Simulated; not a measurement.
# Ti2O2, PBEsol +U: a self-consistent calculation at fixed positions

Program: an electronic-structure code (development build), plane waves with its own PAW datasets. The cell is a known structure type with other elements put in, at an estimated volume. It was generated, and needn't be a real material.

## Input

Lengths are in Å, energies in eV and positions fractional. Keys for the starting density, mixing and convergence are left out.

```yaml
crystal:
  lattice:
    - [2.43468736, 2.43468736, 0.0]
    - [-2.43468736, 2.43468736, 0.0]
    - [0.0, 0.0, 4.86937473]
  atoms:
    - { symbol: Ti, position: [0.0, 0.0, 0.0], spin: 2.0 }
    - { symbol: Ti, position: [0.5, 0.5, 0.5], spin: 2.0 }
    - { symbol: O, position: [0.5, 0.0, 0.25] }
    - { symbol: O, position: [0.0, 0.5, 0.75] }
kpoints:
  mp_grid: { grid: [5, 5, 4], shift: [0.5, 0.5, 0.0] }
magnetization:
  spin_polarized: true
scf:
  occupations: { method: fermi_dirac, width: 0.0439 }
hamiltonian:
  pseudopotentials: { kind: paw }
  xc: pbesol
  hubbard:
    projectors: all-electron-ortho-atomic
    sites: [{ species: Ti, l: d, u_eff: 5.1 }]
basis:
  ecutwfc: 420
```

## Result

- Free energy: -6066.1514 eV per cell, -1516.5378 eV per atom (its zero depends on the PAW datasets)
- Energy extrapolated to zero smearing: -6066.1495 eV per cell
- Valence electrons: 36
- k-points at the start of the run: 18
- Spin: collinear
- Total spin moment of the cell: about 4.0 μB

Electrons near each atom are the smooth valence density's integral over a sphere (radii in Å: Ti 1.40, O 0.95). The spheres may overlap, only waves up to 11 Å⁻¹ are summed, and the values aren't ionic charges. The spin moments are the program's own, from other spheres that don't overlap.

| Atom | Electrons | Spin moment, μB |
|---|---|---|
| Ti 1 | 11.09 | 1.37 |
| Ti 2 | 11.09 | 1.37 |
| O 3 | 5.73 | -0.01 |
| O 4 | 5.73 | -0.01 |

Long-wave Fourier components of the smooth valence density, as its integral over the cell times exp(-iG·r), in electrons:

| h k l | d, Å | Re | Im |
|---|---|---|---|
| 0 1 1 | 2.811 | 14.0 | -8.90 |
| 0 1 -1 | 2.811 | 14.0 | 8.90 |
| 1 0 1 | 2.811 | 14.0 | 8.90 |
| 1 0 -1 | 2.811 | 14.0 | -8.90 |
| 0 0 2 | 2.435 | 4.92 | 0.00 |
| 1 1 0 | 2.435 | 4.92 | 0.00 |
| 1 -1 0 | 2.435 | 4.92 | 0.00 |
| 1 1 2 | 1.722 | 12.6 | 0.00 |
| 1 1 -2 | 1.722 | 12.6 | 0.00 |
| 1 -1 2 | 1.722 | 12.6 | 0.00 |
| 1 -1 -2 | 1.722 | 12.6 | 0.00 |
| 0 2 0 | 1.722 | 12.6 | 0.00 |
| 2 0 0 | 1.722 | 12.6 | 0.00 |
| 0 1 3 | 1.468 | 5.86 | 3.31 |

This state isn't known to be the ground state.
